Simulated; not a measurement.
# As4Zn8, r2SCAN with spin-orbit coupling: a self-consistent calculation at fixed positions

Program: an electronic-structure code (development build), plane waves with its own PAW datasets. The cell is a known structure type with other elements put in, then strained and with its atoms displaced. It was generated, and needn't be a real material.

## Input

Lengths are in Å, energies in eV and positions fractional. Keys for the starting density, mixing and convergence are left out.

```yaml
crystal:
  lattice:
    - [10.48436, -0.059095, 0.018502]
    - [-0.032608, 5.815312, -0.039973]
    - [0.005416, -0.021206, 3.073616]
  atoms:
    - { symbol: As, position: [0.115774, 0.370181, 0.228301] }
    - { symbol: As, position: [0.903567, 0.593861, 0.776841] }
    - { symbol: As, position: [0.619007, 0.09529, 0.748823] }
    - { symbol: As, position: [0.388891, 0.908601, 0.25119] }
    - { symbol: Zn, position: [0.068576, 0.829912, 0.223962] }
    - { symbol: Zn, position: [0.937219, 0.175847, 0.78118] }
    - { symbol: Zn, position: [0.569105, 0.669373, 0.753151] }
    - { symbol: Zn, position: [0.426359, 0.33834, 0.299663] }
    - { symbol: Zn, position: [0.723031, 0.345532, 0.296068] }
    - { symbol: Zn, position: [0.287607, 0.66688, 0.761146] }
    - { symbol: Zn, position: [0.214852, 0.1598, 0.773426] }
    - { symbol: Zn, position: [0.790456, 0.851762, 0.250964] }
kpoints:
  mp_grid: { grid: [2, 3, 6], shift: [0.5, 0.5, 0.5] }
magnetization:
  noncollinear: true
  spin_orbit: true
scf:
  occupations: { method: fermi_dirac }
hamiltonian:
  pseudopotentials: { kind: paw_fr }
  xc: r2scan
basis:
  ecutwfc: 500
```

## Result

- Free energy: -46028.6682 eV per cell, -3835.7224 eV per atom (its zero depends on the PAW datasets)
- Energy extrapolated to zero smearing: -46028.5896 eV per cell
- Valence electrons: 156
- k-points at the start of the run: 18
- Spin: spinor wavefunctions, with every site's spin moment under 0.01 μB

Electrons near each atom are the smooth valence density's integral over a sphere (radii in Å: As 1.40, Zn 1.40). The spheres may overlap, only waves up to 11 Å⁻¹ are summed, and the values aren't ionic charges.

| Atom | Electrons |
|---|---|
| As 1 | 14.44 |
| As 2 | 14.21 |
| As 3 | 14.20 |
| As 4 | 14.25 |
| Zn 5 | 11.20 |
| Zn 6 | 11.29 |
| Zn 7 | 11.17 |
| Zn 8 | 11.17 |
| Zn 9 | 11.42 |
| Zn 10 | 11.46 |
| Zn 11 | 11.71 |
| Zn 12 | 11.35 |

Long-wave Fourier components of the smooth valence density, as its integral over the cell times exp(-iG·r), in electrons:

| h k l | d, Å | Re | Im |
|---|---|---|---|
| 1 0 0 | 10.484 | 2.13 | -1.46 |
| 0 1 0 | 5.815 | 1.84 | -2.47 |
| 2 0 0 | 5.242 | -1.24 | 0.85 |
| 1 -1 0 | 5.109 | -7.27 | 2.18 |
| 1 1 0 | 5.061 | -8.62 | -2.36 |
| 2 -1 0 | 3.915 | 13.4 | -4.31 |
| 2 1 0 | 3.872 | -17.7 | 0.70 |
| 3 0 0 | 3.495 | 3.68 | -0.23 |
| 0 0 1 | 3.073 | 2.93 | 0.55 |
| 3 -1 0 | 3.010 | 12.0 | -4.00 |
| 3 1 0 | 2.981 | 5.03 | -0.67 |
| 1 0 1 | 2.952 | 1.05 | -3.12 |
| 1 0 -1 | 2.947 | 14.8 | -2.61 |
| 0 2 0 | 2.907 | -19.8 | 2.29 |

This state isn't known to be the ground state.
